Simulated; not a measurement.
# Ni4As4S4, revPBE +U: a self-consistent calculation at fixed positions

Program: an electronic-structure code (development build), plane waves with its own PAW datasets. The cell matches entry 9012258 of the Crystallography Open Database, at 0.998 times its volume per atom.

## Input

Lengths are in Å, energies in eV and positions fractional. Keys for the starting density, mixing and convergence are left out.

```yaml
crystal:
  lattice:
    - [5.6850642, 0.0, 0.0]
    - [0.0, 5.6850642, 0.0]
    - [0.0, 0.0, 5.6850642]
  atoms:
    - { symbol: Ni, position: [0.9944, 0.9944, 0.9944], spin: 2.0 }
    - { symbol: Ni, position: [0.5056, 0.0056, 0.4944], spin: 2.0 }
    - { symbol: Ni, position: [0.4944, 0.5056, 0.0056], spin: 2.0 }
    - { symbol: Ni, position: [0.0056, 0.4944, 0.5056], spin: 2.0 }
    - { symbol: As, position: [0.6182, 0.6182, 0.6182] }
    - { symbol: As, position: [0.8818, 0.3818, 0.1182] }
    - { symbol: As, position: [0.1182, 0.8818, 0.3818] }
    - { symbol: As, position: [0.3818, 0.1182, 0.8818] }
    - { symbol: S, position: [0.3849, 0.3849, 0.3849] }
    - { symbol: S, position: [0.1151, 0.6151, 0.8849] }
    - { symbol: S, position: [0.8849, 0.1151, 0.6151] }
    - { symbol: S, position: [0.6151, 0.8849, 0.1151] }
kpoints:
  mp_grid: { grid: [3, 3, 3], shift: [0.0, 0.0, 0.0] }
magnetization:
  spin_polarized: true
scf:
  occupations: { method: fermi_dirac, width: 0.0139 }
  lower_state_search: "off"
hamiltonian:
  pseudopotentials: { kind: paw }
  xc: revpbe
  hubbard:
    projectors: all-electron-ortho-atomic
    sites:
      - { l: d, u_eff: 5.46, site: 0 }
      - { l: d, u_eff: 5.46, site: 1 }
      - { l: d, u_eff: 5.46, site: 2 }
      - { l: d, u_eff: 5.46, site: 3 }
basis:
  ecutwfc: 420
```

## Result

- Free energy: -46426.1061 eV per cell, -3868.8422 eV per atom (its zero depends on the PAW datasets)
- Energy extrapolated to zero smearing: -46426.1051 eV per cell
- Valence electrons: 156
- k-points at the start of the run: 14 (the crystal's symmetry wasn't imposed)
- Spin: collinear
- Total spin moment of the cell: about 2.6 μB

Electrons near each atom are the smooth valence density's integral over a sphere (radii in Å: Ni 1.38, As 1.40, S 1.32). The spheres may overlap, only waves up to 11 Å⁻¹ are summed, and the values aren't ionic charges. The spin moments are the program's own, from other spheres that don't overlap.

| Atom | Electrons | Spin moment, μB |
|---|---|---|
| Ni 1 | 17.98 | 0.86 |
| Ni 2 | 18.00 | 0.67 |
| Ni 3 | 18.00 | 0.69 |
| Ni 4 | 18.00 | 0.71 |
| As 5 | 14.10 | -0.03 |
| As 6 | 14.13 | -0.07 |
| As 7 | 14.13 | -0.08 |
| As 8 | 14.12 | -0.07 |
| S 9 | 5.45 | 0.04 |
| S 10 | 5.47 | 0.05 |
| S 11 | 5.47 | 0.05 |
| S 12 | 5.46 | 0.05 |

Long-wave Fourier components of the smooth valence density, as its integral over the cell times exp(-iG·r), in electrons:

| h k l | d, Å | Re | Im |
|---|---|---|---|
| 0 1 1 | 4.020 | -0.03 | -13.8 |
| 0 1 -1 | 4.020 | -0.02 | -13.8 |
| 1 0 1 | 4.020 | -0.02 | -13.8 |
| 1 0 -1 | 4.020 | -0.01 | 13.8 |
| 1 1 0 | 4.020 | -0.03 | -13.8 |
| 1 -1 0 | 4.020 | -0.01 | -13.8 |
| 1 1 1 | 3.282 | 34.9 | -9.63 |
| 1 1 -1 | 3.282 | 34.8 | 9.61 |
| 1 -1 1 | 3.282 | 34.8 | 9.61 |
| 1 -1 -1 | 3.282 | 34.8 | -9.61 |
| 0 0 2 | 2.842 | 57.5 | 0.01 |
| 0 2 0 | 2.842 | 57.5 | 0.01 |
| 2 0 0 | 2.842 | 57.5 | 0.01 |
| 0 1 2 | 2.542 | -0.02 | 23.9 |

This state isn't known to be the ground state.
